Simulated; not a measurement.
# C2Ge4Pr4, a composed functional: a self-consistent calculation at fixed positions

Program: an electronic-structure code (development build), plane waves with its own PAW datasets. The cell is a known structure type with other elements put in, then strained and with its atoms displaced. It was generated, and needn't be a real material.

## Input

Lengths are in Å, energies in eV and positions fractional. Keys for the starting density, mixing and convergence are left out.

```yaml
crystal:
  lattice:
    - [6.99059, -0.002486, 0.004772]
    - [-0.002486, 7.002543, -0.003025]
    - [0.002754, -0.001746, 4.046097]
  atoms:
    - { symbol: C, position: [0.997787, 0.989441, 0.990677] }
    - { symbol: C, position: [0.501012, 0.496535, 0.986259] }
    - { symbol: Ge, position: [0.381826, 0.87267, 0.999687] }
    - { symbol: Ge, position: [0.096923, 0.37609, 0.982774] }
    - { symbol: Ge, position: [0.626717, 0.105583, 1.3e-05] }
    - { symbol: Ge, position: [0.886675, 0.619392, 0.990788] }
    - { symbol: Pr, position: [0.170545, 0.684683, 0.481784] }
    - { symbol: Pr, position: [0.30214, 0.185663, 0.508322] }
    - { symbol: Pr, position: [0.79863, 0.321251, 0.520241] }
    - { symbol: Pr, position: [0.670464, 0.827599, 0.51055] }
kpoints:
  mp_grid: { grid: [3, 3, 5], shift: [0.0, 0.5, 0.0] }
magnetization:
  spin_polarized: false
scf:
  occupations: { method: fermi_dirac, width: 0.1184 }
  lower_state_search: "off"
hamiltonian:
  pseudopotentials: { kind: paw }
  xc: { exchange: { rpw86: 0.23, pbe: 0.77 }, correlation: lyp }
basis:
  ecutwfc: 420
```

## Result

- Free energy: -45473.6202 eV per cell, -4547.3620 eV per atom (its zero depends on the PAW datasets)
- Energy extrapolated to zero smearing: -45472.6542 eV per cell
- Valence electrons: 116
- k-points at the start of the run: 23
- Spin: not polarised

Electrons near each atom are the smooth valence density's integral over a sphere (radii in Å: C 1.06, Ge 1.40, Pr 1.40). The spheres may overlap, only waves up to 11 Å⁻¹ are summed, and the values aren't ionic charges.

| Atom | Electrons |
|---|---|
| C 1 | 3.22 |
| C 2 | 3.20 |
| Ge 3 | 13.27 |
| Ge 4 | 13.38 |
| Ge 5 | 13.32 |
| Ge 6 | 13.33 |
| Pr 7 | 10.55 |
| Pr 8 | 10.55 |
| Pr 9 | 10.57 |
| Pr 10 | 10.58 |

Long-wave Fourier components of the smooth valence density, as its integral over the cell times exp(-iG·r), in electrons:

| h k l | d, Å | Re | Im |
|---|---|---|---|
| 0 1 0 | 7.003 | 0.84 | 1.00 |
| 1 0 0 | 6.991 | 1.59 | 1.71 |
| 1 -1 0 | 4.949 | -27.2 | 1.32 |
| 1 1 0 | 4.946 | -25.0 | -1.17 |
| 0 0 1 | 4.046 | 19.4 | 3.38 |
| 0 1 -1 | 3.505 | -1.59 | 2.16 |
| 1 0 1 | 3.504 | 0.28 | 2.17 |
| 0 1 1 | 3.502 | 2.04 | 0.09 |
| 0 2 0 | 3.501 | -8.84 | 1.92 |
| 1 0 -1 | 3.500 | 2.93 | 0.43 |
| 2 0 0 | 3.495 | -6.97 | -2.92 |
| 1 -1 1 | 3.135 | -14.2 | 2.39 |
| 1 1 1 | 3.132 | -10.9 | -3.09 |
| 1 -2 0 | 3.131 | -10.4 | 4.74 |

This state isn't known to be the ground state.
